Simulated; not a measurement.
# O6Fe2Cr2, PBE +U: a self-consistent calculation at fixed positions

Program: an electronic-structure code (development build), plane waves with its own PAW datasets. The cell is a known structure type with other elements put in, at an estimated volume. It was generated, and needn't be a real material.

## Input

Lengths are in Å, energies in eV and positions fractional. Keys for the starting density, mixing and convergence are left out.

```yaml
crystal:
  lattice:
    - [2.28727063, -1.6206753, -4.11636233]
    - [0.0, 2.80324107, -4.11636233]
    - [3.13462478, 1.6206753, 4.11636233]
  atoms:
    - { symbol: O, position: [0.555, 0.96, 0.75] }
    - { symbol: O, position: [0.235, 0.555, 0.75] }
    - { symbol: O, position: [0.96, 0.235, 0.75] }
    - { symbol: O, position: [0.445, 0.04, 0.25] }
    - { symbol: O, position: [0.765, 0.445, 0.25] }
    - { symbol: O, position: [0.04, 0.765, 0.25] }
    - { symbol: Fe, position: [0.142, 0.142, 0.426], spin: -4.0 }
    - { symbol: Fe, position: [0.858, 0.858, 0.574], spin: -4.0 }
    - { symbol: Cr, position: [0.358, 0.358, 0.074], spin: 3.0 }
    - { symbol: Cr, position: [0.642, 0.642, 0.926], spin: 3.0 }
kpoints:
  mp_grid: { grid: [5, 5, 4], shift: [0.5, 0.5, 0.0] }
magnetization:
  spin_polarized: true
scf:
  occupations: { method: fermi_dirac }
hamiltonian:
  pseudopotentials: { kind: paw }
  xc: pbe
  hubbard: { projectors: atomic, sites: [{ species: Fe, l: d, u_eff: 4.86 }] }
basis:
  ecutwfc: 420
```

## Result

- Free energy: -19116.5882 eV per cell, -1911.6588 eV per atom (its zero depends on the PAW datasets)
- Energy extrapolated to zero smearing: -19116.5854 eV per cell
- Valence electrons: 96
- k-points at the start of the run: 51
- Spin: collinear
- Total spin moment of the cell: about -4.0 μB

Electrons near each atom are the smooth valence density's integral over a sphere (radii in Å: O 0.95, Fe 1.40, Cr 1.40). The spheres may overlap, only waves up to 11 Å⁻¹ are summed, and the values aren't ionic charges. The spin moments are the program's own, from other spheres that don't overlap.

| Atom | Electrons | Spin moment, μB |
|---|---|---|
| O 1 | 5.76 | -0.17 |
| O 2 | 5.76 | -0.17 |
| O 3 | 5.76 | -0.17 |
| O 4 | 5.76 | -0.17 |
| O 5 | 5.76 | -0.17 |
| O 6 | 5.76 | -0.17 |
| Fe 7 | 16.20 | -3.70 |
| Fe 8 | 16.20 | -3.70 |
| Cr 9 | 13.79 | 2.22 |
| Cr 10 | 13.79 | 2.22 |

Long-wave Fourier components of the smooth valence density, as the integral over the cell of the density times exp(-iG·r), in electrons:

| h k l | d, Å | Re | Im |
|---|---|---|---|
| 0 0 1 | 4.597 | -3.48 | 0.00 |
| 1 1 -1 | 4.116 | 3.71 | 0.00 |
| 0 1 0 | 4.116 | 3.71 | 0.00 |
| 1 0 0 | 4.116 | 3.71 | 0.00 |
| 1 0 -1 | 3.657 | -13.6 | 0.00 |
| 1 1 0 | 3.657 | -13.6 | 0.00 |
| 0 1 -1 | 3.657 | -13.6 | 0.00 |
| 0 1 1 | 2.693 | -31.4 | 0.00 |
| 1 1 -2 | 2.693 | -31.4 | 0.00 |
| 1 0 1 | 2.693 | -31.4 | 0.00 |
| 1 2 -1 | 2.490 | 25.2 | 0.00 |
| 2 1 -1 | 2.490 | 25.2 | 0.00 |
| 1 -1 0 | 2.490 | 25.2 | 0.00 |
| 1 0 -2 | 2.324 | -1.77 | 0.00 |

This state isn't known to be the ground state.
